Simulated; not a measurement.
# Co2N4C2, a composed functional: a self-consistent calculation at fixed positions

Program: an electronic-structure code (development build), plane waves with its own PAW datasets. The cell matches entry 4307548 of the Crystallography Open Database, at 1.005 times its volume per atom.

## Input

Lengths are in Å, energies in eV and positions fractional. Keys for the starting density, mixing and convergence are left out.

```yaml
crystal:
  lattice:
    - [1.6089, 2.786693, 0.0]
    - [-1.6089, 2.786693, 0.0]
    - [0.0, 0.0, 9.404418]
  atoms:
    - { symbol: Co, position: [0.0, 0.0, 0.5] }
    - { symbol: Co, position: [0.0, 0.0, 0.0] }
    - { symbol: "N", position: [0.6667, 0.6666, 0.3805] }
    - { symbol: "N", position: [0.3334, 0.3333, 0.8805] }
    - { symbol: "N", position: [0.6667, 0.6666, 0.1195] }
    - { symbol: "N", position: [0.3333, 0.3333, 0.6195] }
    - { symbol: C, position: [0.6667, 0.6666, 0.25] }
    - { symbol: C, position: [0.3334, 0.3333, 0.75] }
kpoints:
  mp_grid: { grid: [6, 6, 2], shift: [0.0, 0.0, 0.5] }
magnetization:
  spin_polarized: false
scf:
  occupations: { method: fermi_dirac, width: 0.1128 }
  lower_state_search: "off"
hamiltonian:
  pseudopotentials: { kind: paw }
  xc: { exchange: rpw86, correlation: lda }
basis:
  ecutwfc: 420
```

## Result

- Free energy: -12461.2259 eV per cell, -1557.6532 eV per atom (its zero depends on the PAW datasets)
- Energy extrapolated to zero smearing: -12461.1197 eV per cell
- Valence electrons: 62
- k-points at the start of the run: 36
- Spin: not polarised

Electrons near each atom are the smooth valence density's integral over a sphere (radii in Å: Co 1.39, N 1.02, C 1.06). The spheres may overlap, only waves up to 11 Å⁻¹ are summed, and the values aren't ionic charges.

| Atom | Electrons |
|---|---|
| Co 1 | 16.45 |
| Co 2 | 16.45 |
| N 3 | 5.36 |
| N 4 | 5.36 |
| N 5 | 5.36 |
| N 6 | 5.36 |
| C 7 | 5.25 |
| C 8 | 5.25 |

Long-wave Fourier components of the smooth valence density, as the integral over the cell of the density times exp(-iG·r), in electrons:

| h k l | d, Å | Re | Im |
|---|---|---|---|
| 0 0 2 | 4.702 | 24.7 | 0.00 |
| 0 1 0 | 2.787 | 15.7 | 0.00 |
| 1 0 0 | 2.787 | 15.7 | 0.00 |
| 1 1 0 | 2.787 | 15.7 | 0.00 |
| 0 1 1 | 2.672 | 10.6 | 0.00 |
| 0 1 -1 | 2.672 | -10.6 | 0.00 |
| 1 0 1 | 2.672 | 10.6 | 0.00 |
| 1 0 -1 | 2.672 | -10.6 | 0.00 |
| 1 1 1 | 2.672 | -10.6 | 0.00 |
| 1 1 -1 | 2.672 | 10.6 | 0.00 |
| 0 1 2 | 2.397 | 23.4 | 0.00 |
| 0 1 -2 | 2.397 | 23.4 | 0.00 |
| 1 0 2 | 2.397 | 23.4 | 0.00 |
| 1 0 -2 | 2.397 | 23.4 | 0.00 |

This state isn't known to be the ground state. Spin polarisation was switched off, and a magnetic state may lie much lower.
